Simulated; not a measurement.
# Ba2S6Ta2, r2SCAN: a self-consistent calculation at fixed positions

Program: an electronic-structure code (development build), plane waves with its own PAW datasets. The cell is a known structure type with other elements put in, at an estimated volume, with no exact symmetry. It was generated, and needn't be a real material.

## Input

Lengths are in Å, energies in eV and positions fractional. Keys for the starting density, mixing and convergence are left out.

```yaml
crystal:
  lattice:
    - [6.81488139, -0.01794302, -0.0077725]
    - [-3.42298072, 5.90034418, -0.00396364]
    - [-0.0065214, -0.00760482, 5.70080614]
  atoms:
    - { symbol: Ba, position: [0.342451, 0.68727, 0.761027] }
    - { symbol: Ba, position: [0.672934, 0.32245, 0.2464] }
    - { symbol: S, position: [0.174366, 0.343004, 0.261913] }
    - { symbol: S, position: [0.826314, 0.170296, 0.768282] }
    - { symbol: S, position: [0.670386, 0.827995, 0.242442] }
    - { symbol: S, position: [0.823865, 0.652111, 0.748272] }
    - { symbol: S, position: [0.154024, 0.825157, 0.252941] }
    - { symbol: S, position: [0.34003, 0.170234, 0.73751] }
    - { symbol: Ta, position: [0.011677, 0.990697, 0.98981] }
    - { symbol: Ta, position: [0.996893, 0.999613, 0.492457] }
kpoints:
  mp_grid: { grid: [3, 3, 3], shift: [0.0, 0.0, 0.0] }
magnetization:
  spin_polarized: false
scf:
  occupations: { method: fermi_dirac, width: 0.0347 }
  lower_state_search: "off"
hamiltonian:
  pseudopotentials: { kind: paw }
  xc: r2scan
basis:
  ecutwfc: 500
```

## Result

- Free energy: -37269.6700 eV per cell, -3726.9670 eV per atom (its zero depends on the PAW datasets)
- Energy extrapolated to zero smearing: -37269.6666 eV per cell
- Valence electrons: 82
- k-points at the start of the run: 14
- Spin: not polarised

Electrons near each atom are the smooth valence density's integral over a sphere (radii in Å: Ba 1.40, S 1.32, Ta 1.40). The spheres may overlap, only waves up to 11 Å⁻¹ are summed, and the values aren't ionic charges.

| Atom | Electrons |
|---|---|
| Ba 1 | 7.29 |
| Ba 2 | 7.30 |
| S 3 | 5.47 |
| S 4 | 5.46 |
| S 5 | 5.54 |
| S 6 | 5.49 |
| S 7 | 5.59 |
| S 8 | 5.52 |
| Ta 9 | 11.40 |
| Ta 10 | 11.41 |

Long-wave Fourier components of the smooth valence density, as its integral over the cell times exp(-iG·r), in electrons:

| h k l | d, Å | Re | Im |
|---|---|---|---|
| 1 -1 0 | 5.913 | 17.6 | -1.50 |
| 0 1 0 | 5.891 | 19.0 | 0.80 |
| 1 0 0 | 5.886 | 18.4 | 0.32 |
| 0 0 1 | 5.701 | 0.54 | 0.14 |
| 1 -1 -1 | 4.105 | 0.77 | -0.08 |
| 1 -1 1 | 4.103 | -2.36 | -0.79 |
| 0 1 -1 | 4.102 | 2.36 | 0.42 |
| 1 0 -1 | 4.102 | -2.30 | 1.09 |
| 0 1 1 | 4.091 | -2.13 | 1.39 |
| 1 0 1 | 4.088 | 1.90 | -0.83 |
| 1 -2 0 | 3.411 | 16.5 | -1.58 |
| 2 -1 0 | 3.407 | 16.6 | -2.11 |
| 1 1 0 | 3.395 | 16.7 | -0.07 |
| 2 -2 0 | 2.956 | 2.79 | -1.45 |

This state isn't known to be the ground state.
